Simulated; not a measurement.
# Fe3F9, PBE: a self-consistent calculation at fixed positions

Program: an electronic-structure code (development build), plane waves with its own PAW datasets. The cell is strained, with displaced atoms. It was generated, and needn't be a real material.

## Input

Lengths are in Å, energies in eV and positions fractional. Keys for the starting density, mixing and convergence are left out.

```yaml
crystal:
  lattice:
    - [2.55922, 4.412372, -0.026547]
    - [-2.54098, 4.401841, -0.06312]
    - [0.046842, -0.066304, 6.616573]
  atoms:
    - { symbol: Fe, position: [0.006645, 0.99311, 0.987735] }
    - { symbol: Fe, position: [0.334779, 0.332324, 0.676303] }
    - { symbol: Fe, position: [0.661953, 0.658725, 0.333728] }
    - { symbol: F, position: [0.674216, 0.990583, 0.499229] }
    - { symbol: F, position: [0.350739, 0.654026, 0.500385] }
    - { symbol: F, position: [0.003282, 0.327416, 0.49918] }
    - { symbol: F, position: [0.165928, 0.64679, 0.175463] }
    - { symbol: F, position: [0.184619, 0.158153, 0.170062] }
    - { symbol: F, position: [0.66754, 0.173105, 0.177339] }
    - { symbol: F, position: [0.833351, 0.343139, 0.839142] }
    - { symbol: F, position: [0.307052, 0.842268, 0.82216] }
    - { symbol: F, position: [0.83176, 0.813453, 0.824266] }
kpoints:
  mp_grid: { grid: [4, 4, 3], shift: [0.0, 0.5, 0.5] }
magnetization:
  spin_polarized: false
scf:
  occupations: { method: fermi_dirac }
  lower_state_search: "off"
hamiltonian:
  pseudopotentials: { kind: paw }
  xc: pbe
basis:
  ecutwfc: 420
```

## Result

- Free energy: -20705.4209 eV per cell, -1725.4517 eV per atom (its zero depends on the PAW datasets)
- Energy extrapolated to zero smearing: -20705.0433 eV per cell
- Valence electrons: 111
- k-points at the start of the run: 24
- Spin: not polarised

Electrons near each atom are the smooth valence density's integral over a sphere (radii in Å: Fe 1.40, F 0.96). The spheres may overlap, only waves up to 11 Å⁻¹ are summed, and the values aren't ionic charges.

| Atom | Electrons |
|---|---|
| Fe 1 | 16.94 |
| Fe 2 | 14.86 |
| Fe 3 | 15.02 |
| F 4 | 6.59 |
| F 5 | 6.61 |
| F 6 | 6.59 |
| F 7 | 6.59 |
| F 8 | 6.60 |
| F 9 | 6.60 |
| F 10 | 6.63 |
| F 11 | 6.69 |
| F 12 | 6.62 |

Long-wave Fourier components of the smooth valence density, as its integral over the cell times exp(-iG·r), in electrons:

| h k l | d, Å | Re | Im |
|---|---|---|---|
| 0 0 1 | 6.615 | -0.69 | 1.25 |
| 1 0 0 | 4.422 | 5.89 | -0.99 |
| 1 1 0 | 4.406 | 6.02 | -0.55 |
| 0 1 0 | 4.406 | 4.26 | 0.12 |
| 0 1 -1 | 3.705 | 12.1 | -1.77 |
| 1 1 -1 | 3.702 | 29.3 | 0.44 |
| 1 0 1 | 3.680 | 31.6 | 0.63 |
| 1 0 -1 | 3.673 | 12.0 | -3.50 |
| 1 1 1 | 3.634 | 10.3 | 0.74 |
| 0 1 1 | 3.629 | 28.6 | 0.86 |
| 0 0 2 | 3.308 | -3.35 | 2.92 |
| 0 1 -2 | 2.674 | 35.5 | 0.26 |
| 1 1 -2 | 2.671 | -10.0 | -4.37 |
| 1 0 2 | 2.651 | -9.48 | 3.91 |

This state isn't known to be the ground state.
